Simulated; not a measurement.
# RbIO3, PBEsol: a self-consistent calculation at fixed positions

Program: an electronic-structure code (development build), plane waves with its own PAW datasets. The cell is strained, with displaced atoms. It was generated, and needn't be a real material.

## Input

Lengths are in Å, energies in eV and positions fractional. Keys for the starting density, mixing and convergence are left out.

```yaml
crystal:
  lattice:
    - [4.576187, -0.0192, 0.007511]
    - [-0.0192, 4.586034, 0.023344]
    - [0.007511, 0.023344, 4.583379]
  atoms:
    - { symbol: Rb, position: [0.020296, 0.005282, 0.997204] }
    - { symbol: I, position: [0.469114, 0.50565, 0.507995] }
    - { symbol: O, position: [0.516399, 0.504083, 0.004191] }
    - { symbol: O, position: [0.9867, 0.530389, 0.510882] }
    - { symbol: O, position: [0.479951, 0.009615, 0.482655] }
kpoints:
  mp_grid: { grid: [4, 4, 4], shift: [0.5, 0.5, 0.0] }
magnetization:
  spin_polarized: false
scf:
  occupations: { method: cold, width: 0.0265 }
  lower_state_search: "off"
hamiltonian:
  pseudopotentials: { kind: paw }
  xc: pbesol
basis:
  ecutwfc: 420
```

## Result

- Free energy: -12326.7143 eV per cell, -2465.3429 eV per atom (its zero depends on the PAW datasets)
- Energy extrapolated to zero smearing: -12326.7143 eV per cell
- Valence electrons: 44
- k-points at the start of the run: 32
- Spin: not polarised

Electrons near each atom are the smooth valence density's integral over a sphere (radii in Å: Rb 1.40, I 1.40, O 0.95). The spheres may overlap, only waves up to 11 Å⁻¹ are summed, and the values aren't ionic charges.

| Atom | Electrons |
|---|---|
| Rb 1 | 7.45 |
| I 2 | 14.68 |
| O 3 | 5.43 |
| O 4 | 5.43 |
| O 5 | 5.43 |

Long-wave Fourier components of the smooth valence density, as the integral over the cell of the density times exp(-iG·r), in electrons:

| h k l | d, Å | Re | Im |
|---|---|---|---|
| 0 1 0 | 4.586 | -11.9 | 1.08 |
| 0 0 1 | 4.583 | -11.9 | 0.39 |
| 1 0 0 | 4.576 | -11.7 | -2.92 |
| 0 1 1 | 3.258 | 10.2 | -2.15 |
| 1 -1 0 | 3.253 | 10.3 | -0.55 |
| 1 0 1 | 3.244 | 10.1 | 2.62 |
| 1 0 -1 | 3.233 | 9.98 | 1.60 |
| 1 1 0 | 3.226 | 10.1 | 0.52 |
| 0 1 -1 | 3.225 | 10.3 | 0.14 |
| 1 -1 -1 | 2.659 | 6.79 | -1.39 |
| 1 1 1 | 2.650 | 6.52 | -2.09 |
| 1 -1 1 | 2.647 | 6.53 | -0.27 |
| 1 1 -1 | 2.626 | 6.71 | -3.18 |
| 0 2 0 | 2.293 | 20.4 | -2.61 |

This state isn't known to be the ground state.
